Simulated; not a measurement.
# Ge4Pt4, PBE: a self-consistent calculation at fixed positions

Program: an electronic-structure code (development build), plane waves with its own PAW datasets. The cell is a known structure type with other elements put in, then strained and with its atoms displaced. It was generated, and needn't be a real material.

## Input

Lengths are in Å, energies in eV and positions fractional. Keys for the starting density, mixing and convergence are left out.

```yaml
crystal:
  lattice:
    - [5.940596, -0.012371, -0.029133]
    - [-0.007448, 3.554714, -0.00125]
    - [-0.031537, -0.002248, 6.356599]
  atoms:
    - { symbol: Ge, position: [0.20516, 0.206086, 0.551164] }
    - { symbol: Ge, position: [0.318465, 0.741133, 0.067759] }
    - { symbol: Ge, position: [0.664409, 0.246533, 0.931734] }
    - { symbol: Ge, position: [0.788019, 0.688428, 0.409453] }
    - { symbol: Pt, position: [0.001415, 0.279827, 0.177581] }
    - { symbol: Pt, position: [0.500339, 0.759561, 0.665964] }
    - { symbol: Pt, position: [0.516903, 0.239728, 0.296906] }
    - { symbol: Pt, position: [0.972978, 0.745681, 0.799463] }
kpoints:
  mp_grid: { grid: [3, 5, 3], shift: [0.0, 0.0, 0.0] }
magnetization:
  spin_polarized: false
scf:
  occupations: { method: fermi_dirac, width: 0.0687 }
  lower_state_search: "off"
hamiltonian:
  pseudopotentials: { kind: paw }
  xc: pbe
basis:
  ecutwfc: 420
```

## Result

- Free energy: -67274.6979 eV per cell, -8409.3372 eV per atom (its zero depends on the PAW datasets)
- Energy extrapolated to zero smearing: -67274.6834 eV per cell
- Valence electrons: 128
- k-points at the start of the run: 23
- Spin: not polarised

Electrons near each atom are the smooth valence density's integral over a sphere (radii in Å: Ge 1.40, Pt 1.40). The spheres may overlap, only waves up to 11 Å⁻¹ are summed, and the values aren't ionic charges.

| Atom | Electrons |
|---|---|
| Ge 1 | 13.08 |
| Ge 2 | 13.04 |
| Ge 3 | 13.13 |
| Ge 4 | 13.34 |
| Pt 5 | 17.09 |
| Pt 6 | 17.14 |
| Pt 7 | 17.33 |
| Pt 8 | 16.96 |

Long-wave Fourier components of the smooth valence density, as its integral over the cell times exp(-iG·r), in electrons:

| h k l | d, Å | Re | Im |
|---|---|---|---|
| 0 0 1 | 6.356 | -0.42 | -3.37 |
| 1 0 0 | 5.940 | -5.23 | 3.73 |
| 1 0 -1 | 4.362 | 6.43 | -0.14 |
| 1 0 1 | 4.319 | 6.59 | 1.61 |
| 0 1 0 | 3.555 | -2.58 | -0.18 |
| 0 0 2 | 3.178 | -6.33 | -2.87 |
| 0 1 -1 | 3.103 | 23.5 | -7.17 |
| 0 1 1 | 3.102 | -26.1 | 2.19 |
| 1 -1 0 | 3.056 | -2.39 | -5.81 |
| 1 1 0 | 3.045 | -5.12 | -4.95 |
| 2 0 0 | 2.970 | 14.8 | -0.80 |
| 1 0 -2 | 2.814 | 23.8 | -6.77 |
| 1 0 2 | 2.791 | -31.0 | -5.09 |
| 1 -1 -1 | 2.759 | -30.1 | 0.36 |

This state isn't known to be the ground state.
